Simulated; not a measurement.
# P8Na2Au2, a composed functional: a self-consistent calculation at fixed positions

Program: an electronic-structure code (development build), plane waves with its own PAW datasets. The cell is a known structure type with other elements put in, then strained and with its atoms displaced. It was generated, and needn't be a real material.

## Input

Lengths are in Å, energies in eV and positions fractional. Keys for the starting density, mixing and convergence are left out.

```yaml
crystal:
  lattice:
    - [0.220104, 6.497825, -0.129923]
    - [6.143597, 0.220104, 0.043261]
    - [3.14162, 3.479789, -5.778259]
  atoms:
    - { symbol: P, position: [0.806442, 0.314663, 0.730181] }
    - { symbol: P, position: [0.314892, 0.464499, 0.727972] }
    - { symbol: P, position: [0.452713, 0.960721, 0.727099] }
    - { symbol: P, position: [0.946998, 0.819615, 0.72741] }
    - { symbol: P, position: [0.692702, 0.540877, 0.275374] }
    - { symbol: P, position: [0.187919, 0.692359, 0.254638] }
    - { symbol: P, position: [0.03757, 0.195721, 0.271138] }
    - { symbol: P, position: [0.545809, 0.037842, 0.270357] }
    - { symbol: Na, position: [0.249615, 0.261165, 0.497119] }
    - { symbol: Na, position: [0.7535, 0.762011, 0.503453] }
    - { symbol: Au, position: [0.49273, 0.989315, 0.01207] }
    - { symbol: Au, position: [0.996675, 0.499225, 0.005894] }
kpoints:
  mp_grid: { grid: [3, 4, 3], shift: [0.5, 0.5, 0.0] }
magnetization:
  spin_polarized: false
scf:
  occupations: { method: fermi_dirac }
  lower_state_search: "off"
hamiltonian:
  pseudopotentials: { kind: paw }
  xc: { exchange: { rpw86: 0.36, b88: 0.64 }, correlation: pbesol }
basis:
  ecutwfc: 420
```

## Result

- Free energy: -35532.8004 eV per cell, -2961.0667 eV per atom (its zero depends on the PAW datasets)
- Energy extrapolated to zero smearing: -35532.7079 eV per cell
- Valence electrons: 96
- k-points at the start of the run: 18
- Spin: not polarised

Electrons near each atom are the smooth valence density's integral over a sphere (radii in Å: P 1.39, Na 1.40, Au 1.40). The spheres may overlap, only waves up to 11 Å⁻¹ are summed, and the values aren't ionic charges.

| Atom | Electrons |
|---|---|
| P 1 | 4.31 |
| P 2 | 4.51 |
| P 3 | 4.28 |
| P 4 | 4.29 |
| P 5 | 4.64 |
| P 6 | 4.55 |
| P 7 | 4.50 |
| P 8 | 4.36 |
| Na 9 | 8.68 |
| Na 10 | 8.74 |
| Au 11 | 18.45 |
| Au 12 | 18.68 |

Long-wave Fourier components of the smooth valence density, as its integral over the cell times exp(-iG·r), in electrons:

| h k l | d, Å | Re | Im |
|---|---|---|---|
| 1 0 1 | 5.746 | -0.35 | -0.61 |
| 0 0 1 | 5.731 | 12.7 | -1.85 |
| 1 0 0 | 5.543 | 0.13 | 0.01 |
| 0 1 0 | 5.444 | 0.05 | 1.09 |
| 0 1 1 | 5.371 | -0.37 | 0.76 |
| 1 1 1 | 4.619 | -19.7 | -1.15 |
| 1 -1 0 | 4.306 | -19.0 | 1.13 |
| 1 1 2 | 3.628 | -40.1 | 2.08 |
| 1 1 0 | 3.566 | -40.1 | -0.74 |
| 1 -1 1 | 3.509 | -40.0 | 1.14 |
| 1 -1 -1 | 3.380 | -39.4 | -2.64 |
| 1 0 2 | 3.353 | 0.26 | 0.42 |
| 0 1 -1 | 3.267 | 0.03 | 1.31 |
| 2 0 1 | 3.241 | 28.5 | -0.41 |

This state isn't known to be the ground state.
